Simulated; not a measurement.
# Ag4Ta2Se8K2, PBE: a self-consistent calculation at fixed positions

Program: an electronic-structure code (development build), plane waves with its own PAW datasets. The cell is a slab in vacuum. It was generated, and needn't be a real material.

## Input

Lengths are in Å, energies in eV and positions fractional. Keys for the starting density, mixing and convergence are left out.

```yaml
crystal:
  lattice:
    - [7.728844, 0.0, 0.0]
    - [0.206912, -9.910492, 0.0]
    - [0.0, 0.0, 22.62304212]
  atoms:
    - { symbol: Ag, position: [0.764173, 0.301418, 0.53963427] }
    - { symbol: Ag, position: [0.256405, 0.920899, 0.59219469] }
    - { symbol: Ta, position: [0.736865, 0.234814, 0.41298207] }
    - { symbol: Ta, position: [0.24292, 0.84705, 0.47200852] }
    - { symbol: Se, position: [0.734393, 0.469425, 0.44306943] }
    - { symbol: Se, position: [0.237061, 0.668225, 0.54896411] }
    - { symbol: K, position: [0.771953, 0.722755, 0.53667996] }
    - { symbol: K, position: [0.260724, 0.4123, 0.45400791] }
    - { symbol: Se, position: [0.738737, 0.05884, 0.49341265] }
    - { symbol: Se, position: [0.262115, 0.064599, 0.49584102] }
    - { symbol: Ag, position: [0.997538, 0.041066, 0.42729783] }
    - { symbol: Ag, position: [0.49894, 0.035286, 0.43091317] }
    - { symbol: Se, position: [0.995822, 0.337184, 0.59432271] }
    - { symbol: Se, position: [0.995127, 0.797158, 0.40659932] }
    - { symbol: Se, position: [0.482342, 0.349604, 0.59977228] }
    - { symbol: Se, position: [0.52435, 0.805067, 0.40022773] }
kpoints:
  mp_grid: { grid: [3, 2, 1], shift: [0.5, 0.0, 0.0] }
magnetization:
  spin_polarized: false
scf:
  occupations: { method: fermi_dirac }
hamiltonian:
  pseudopotentials: { kind: paw }
  xc: pbe
basis:
  ecutwfc: 420
efield:
  axis: 3
  dipole_correction: true
  amplitude: 0.233
```

## Result

- Free energy: -97052.7875 eV per cell, -6065.7992 eV per atom (its zero depends on the PAW datasets)
- Energy extrapolated to zero smearing: -97052.6193 eV per cell
- Valence electrons: 248
- k-points at the start of the run: 4
- Spin: not polarised

Electrons near each atom are the smooth valence density's integral over a sphere (radii in Å: Ag 1.40, Ta 1.40, Se 1.40, K 1.40). The spheres may overlap, only waves up to 11 Å⁻¹ are summed, and the values aren't ionic charges.

| Atom | Electrons |
|---|---|
| Ag 1 | 18.29 |
| Ag 2 | 17.92 |
| Ta 3 | 11.04 |
| Ta 4 | 11.41 |
| Se 5 | 15.03 |
| Se 6 | 14.98 |
| K 7 | 7.79 |
| K 8 | 7.79 |
| Se 9 | 15.23 |
| Se 10 | 15.49 |
| Ag 11 | 18.27 |
| Ag 12 | 18.47 |
| Se 13 | 14.96 |
| Se 14 | 15.06 |
| Se 15 | 14.69 |
| Se 16 | 14.98 |

Long-wave Fourier components of the smooth valence density, as its integral over the cell times exp(-iG·r), in electrons:

| h k l | d, Å | Re | Im |
|---|---|---|---|
| 0 0 1 | 22.623 | -222 | -12.5 |
| 0 0 2 | 11.312 | 155 | 22.3 |
| 0 1 0 | 9.911 | 43.3 | -13.1 |
| 0 1 1 | 9.078 | -25.5 | -8.83 |
| 0 1 -1 | 9.078 | -54.2 | 33.9 |
| 1 0 0 | 7.727 | -1.22 | 1.44 |
| 0 0 3 | 7.541 | -69.3 | -27.4 |
| 0 1 2 | 7.454 | 9.23 | 25.4 |
| 0 1 -2 | 7.454 | 52.0 | -47.3 |
| 1 0 1 | 7.312 | 18.0 | -0.46 |
| 1 0 -1 | 7.312 | -16.9 | -3.26 |
| 1 0 2 | 6.380 | -27.3 | 0.19 |
| 1 0 -2 | 6.380 | 29.0 | 5.63 |
| 1 1 0 | 6.156 | 42.2 | -23.5 |

This state isn't known to be the ground state.
